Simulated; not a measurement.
# NiSi3P4, a composed functional: a self-consistent calculation at fixed positions

Program: an electronic-structure code (development build), plane waves with its own PAW datasets. The cell is strained, with displaced atoms. It was generated, and needn't be a real material.

## Input

Lengths are in Å, energies in eV and positions fractional. Keys for the starting density, mixing and convergence are left out.

```yaml
crystal:
  lattice:
    - [0.068287, 5.198311, 0.049738]
    - [5.102451, 0.068287, 0.113661]
    - [2.471373, 2.583415, -5.039306]
  atoms:
    - { symbol: Ni, position: [0.998709, 0.963446, 0.030036] }
    - { symbol: Si, position: [0.492627, 0.546998, 0.947636] }
    - { symbol: P, position: [0.692909, 0.162714, 0.177229] }
    - { symbol: P, position: [0.921564, 0.875237, 0.757992] }
    - { symbol: P, position: [0.130709, 0.66178, 0.206878] }
    - { symbol: P, position: [0.32658, 0.341396, 0.785206] }
    - { symbol: Si, position: [0.301992, 0.770842, 0.450659] }
    - { symbol: Si, position: [0.751829, 0.252646, 0.45629] }
kpoints:
  mp_grid: { grid: [2, 2, 2], shift: [0, 0, 0] }
magnetization:
  spin_polarized: false
scf:
  occupations: { method: methfessel_paxton, width: 0.0187 }
hamiltonian:
  pseudopotentials: { kind: paw }
  xc: { preset: r2scan0, exx: 0.294 }
basis:
  ecutwfc: 500
```

## Result

The hybrid ran on the mesh above. Its free energy and density were then corrected to a 4×4×4 mesh, by adding the change that an r2SCAN run showed between the two meshes.

- Free energy: -10792.9956 eV per cell, -1349.1245 eV per atom (its zero depends on the PAW datasets)
- Valence electrons: 50
- k-points at the start of the run: 8
- Spin: not polarised

Electrons near each atom are the smooth valence density's integral over a sphere (radii in Å: Ni 1.38, Si 1.40, P 1.39). The spheres may overlap, only waves up to 11 Å⁻¹ are summed, and the values aren't ionic charges.

| Atom | Electrons |
|---|---|
| Ni 1 | 19.25 |
| Si 2 | 3.80 |
| P 3 | 5.32 |
| P 4 | 4.84 |
| P 5 | 5.85 |
| P 6 | 4.91 |
| Si 7 | 3.45 |
| Si 8 | 3.48 |

Long-wave Fourier components of the smooth valence density, as its integral over the cell times exp(-iG·r), in electrons:

| h k l | d, Å | Re | Im |
|---|---|---|---|
| 0 0 1 | 5.117 | 17.0 | -3.32 |
| 1 0 0 | 4.668 | 15.5 | -0.54 |
| 0 1 0 | 4.645 | 14.1 | 3.80 |
| 1 0 1 | 4.599 | 15.7 | -3.17 |
| 0 1 1 | 4.484 | 14.0 | 0.26 |
| 1 1 1 | 3.687 | 13.7 | 0.32 |
| 1 -1 0 | 3.593 | 12.9 | -2.94 |
| 1 1 0 | 3.057 | 18.0 | 9.39 |
| 1 -1 1 | 2.966 | 14.8 | 2.11 |
| 1 1 2 | 2.929 | 16.4 | -7.56 |
| 1 -1 -1 | 2.915 | 15.2 | -7.39 |
| 0 1 -1 | 2.894 | 11.2 | 5.37 |
| 1 0 -1 | 2.876 | 11.7 | 2.69 |
| 1 0 2 | 2.828 | 11.4 | -5.28 |

This state isn't known to be the ground state.
